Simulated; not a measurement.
# Cu2K2O4, r2SCAN: a self-consistent calculation at fixed positions

Program: an electronic-structure code (development build), plane waves with its own PAW datasets. The cell matches entry 1530993 of the Crystallography Open Database, at 0.968 times its volume per atom.

## Input

Lengths are in Å, energies in eV and positions fractional. Keys for the starting density, mixing and convergence are left out.

```yaml
crystal:
  lattice:
    - [2.16355234, 5.7854626, 0.0]
    - [2.16355234, -5.7854626, 0.0]
    - [0.0, 0.0, -5.35769739]
  atoms:
    - { symbol: Cu, position: [0.0059, 0.9941, 0.75] }
    - { symbol: Cu, position: [0.9941, 0.0059, 0.25] }
    - { symbol: K, position: [0.3005, 0.6995, 0.75] }
    - { symbol: K, position: [0.6995, 0.3005, 0.25] }
    - { symbol: O, position: [0.1049, 0.8951, 0.0] }
    - { symbol: O, position: [0.8951, 0.1049, 0.5] }
    - { symbol: O, position: [0.8951, 0.1049, 0.0] }
    - { symbol: O, position: [0.1049, 0.8951, 0.5] }
kpoints:
  mp_grid: { grid: [5, 5, 4], shift: [0.0, 0.0, 0.5] }
magnetization:
  spin_polarized: true
scf:
  occupations: { method: fermi_dirac }
hamiltonian:
  pseudopotentials: { kind: paw }
  xc: r2scan
basis:
  ecutwfc: 500
```

## Result

- Free energy: -18620.5114 eV per cell, -2327.5639 eV per atom (its zero depends on the PAW datasets)
- Energy extrapolated to zero smearing: -18620.5109 eV per cell
- Valence electrons: 80
- k-points at the start of the run: 18
- Spin: collinear, with every site's spin moment under 0.01 μB

Electrons near each atom are the smooth valence density's integral over a sphere (radii in Å: Cu 1.40, K 1.40, O 0.95). The spheres may overlap, only waves up to 11 Å⁻¹ are summed, and the values aren't ionic charges.

| Atom | Electrons |
|---|---|
| Cu 1 | 20.13 |
| Cu 2 | 20.13 |
| K 3 | 7.86 |
| K 4 | 7.86 |
| O 5 | 5.69 |
| O 6 | 5.69 |
| O 7 | 5.69 |
| O 8 | 5.69 |

Long-wave Fourier components of the smooth valence density, as its integral over the cell times exp(-iG·r), in electrons:

| h k l | d, Å | Re | Im |
|---|---|---|---|
| 1 -1 0 | 5.785 | 28.3 | 0.00 |
| 0 1 0 | 4.053 | 44.6 | 0.00 |
| 1 0 0 | 4.053 | 44.6 | 0.00 |
| 1 -1 1 | 3.931 | -5.01 | 0.00 |
| 1 -1 -1 | 3.931 | 5.01 | 0.00 |
| 0 1 1 | 3.232 | -11.4 | 0.00 |
| 0 1 -1 | 3.232 | 11.4 | 0.00 |
| 1 0 1 | 3.232 | 11.4 | 0.00 |
| 1 0 -1 | 3.232 | -11.4 | 0.00 |
| 2 -2 0 | 2.893 | 15.2 | 0.00 |
| 1 -2 0 | 2.879 | 29.0 | 0.00 |
| 2 -1 0 | 2.879 | 29.0 | 0.00 |
| 0 0 2 | 2.679 | -19.5 | 0.00 |
| 2 -2 1 | 2.545 | 12.1 | 0.00 |

This state isn't known to be the ground state.
